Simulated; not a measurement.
# Nd2CoNiBC, a composed functional: a self-consistent calculation at fixed positions

Program: an electronic-structure code (development build), plane waves with its own PAW datasets. The cell is a crystal's, with a point defect. It was generated, and needn't be a real material.

## Input

Lengths are in Å, energies in eV and positions fractional. Keys for the starting density, mixing and convergence are left out.

```yaml
crystal:
  lattice:
    - [-1.740937, 3.01524, 4.314464]
    - [3.801916, 0.056907, 0.104048]
    - [1.828114, 3.002151, -4.266552]
  atoms:
    - { symbol: Nd, position: [0.315564, 0.815662, 0.686422] }
    - { symbol: Nd, position: [0.684573, 0.200267, 0.304822] }
    - { symbol: Co, position: [0.796105, 0.494473, 0.791662] }
    - { symbol: Ni, position: [0.201555, 0.499078, 0.204431] }
    - { symbol: B, position: [0.999036, 0.003209, 0.995945] }
    - { symbol: C, position: [0.499999, 0.504526, 0.492219] }
kpoints:
  mp_grid: { grid: [4, 5, 4], shift: [0.0, 0.5, 0.5] }
magnetization:
  spin_polarized: false
scf:
  occupations: { method: fermi_dirac }
  lower_state_search: standard
hamiltonian:
  pseudopotentials: { kind: paw }
  xc: { exchange: r2scan, correlation: pbe }
basis:
  ecutwfc: 500
```

## Result

- Free energy: -26067.5121 eV per cell, -4344.5854 eV per atom (its zero depends on the PAW datasets)
- Energy extrapolated to zero smearing: -26067.1560 eV per cell
- Valence electrons: 70
- k-points at the start of the run: 40
- Spin: not polarised

Electrons near each atom are the smooth valence density's integral over a sphere (radii in Å: Nd 1.40, Co 1.39, Ni 1.38, B 1.15, C 1.06). The spheres may overlap, only waves up to 11 Å⁻¹ are summed, and the values aren't ionic charges.

| Atom | Electrons |
|---|---|
| Nd 1 | 11.62 |
| Nd 2 | 11.64 |
| Co 3 | 17.21 |
| Ni 4 | 18.24 |
| B 5 | 2.49 |
| C 6 | 4.14 |

Long-wave Fourier components of the smooth valence density, as its integral over the cell times exp(-iG·r), in electrons:

| h k l | d, Å | Re | Im |
|---|---|---|---|
| 1 0 0 | 4.978 | -0.12 | -0.85 |
| 0 0 1 | 4.909 | -0.02 | -1.16 |
| 1 0 -1 | 4.337 | 22.4 | 0.05 |
| 0 1 0 | 3.549 | -23.8 | -0.81 |
| 1 -1 -1 | 3.411 | -22.7 | 0.86 |
| 0 1 1 | 3.253 | -17.3 | 1.14 |
| 1 -1 0 | 3.170 | -18.2 | 0.49 |
| 1 0 1 | 3.007 | -5.14 | -0.49 |
| 1 1 0 | 2.673 | 4.31 | 0.30 |
| 2 0 -1 | 2.621 | 16.6 | -1.12 |
| 0 1 -1 | 2.606 | 4.12 | -1.85 |
| 1 0 -2 | 2.591 | 14.7 | 0.48 |
| 1 -1 -2 | 2.537 | 4.50 | -0.96 |
| 2 -1 -1 | 2.515 | 1.91 | 1.18 |

This state isn't known to be the ground state.
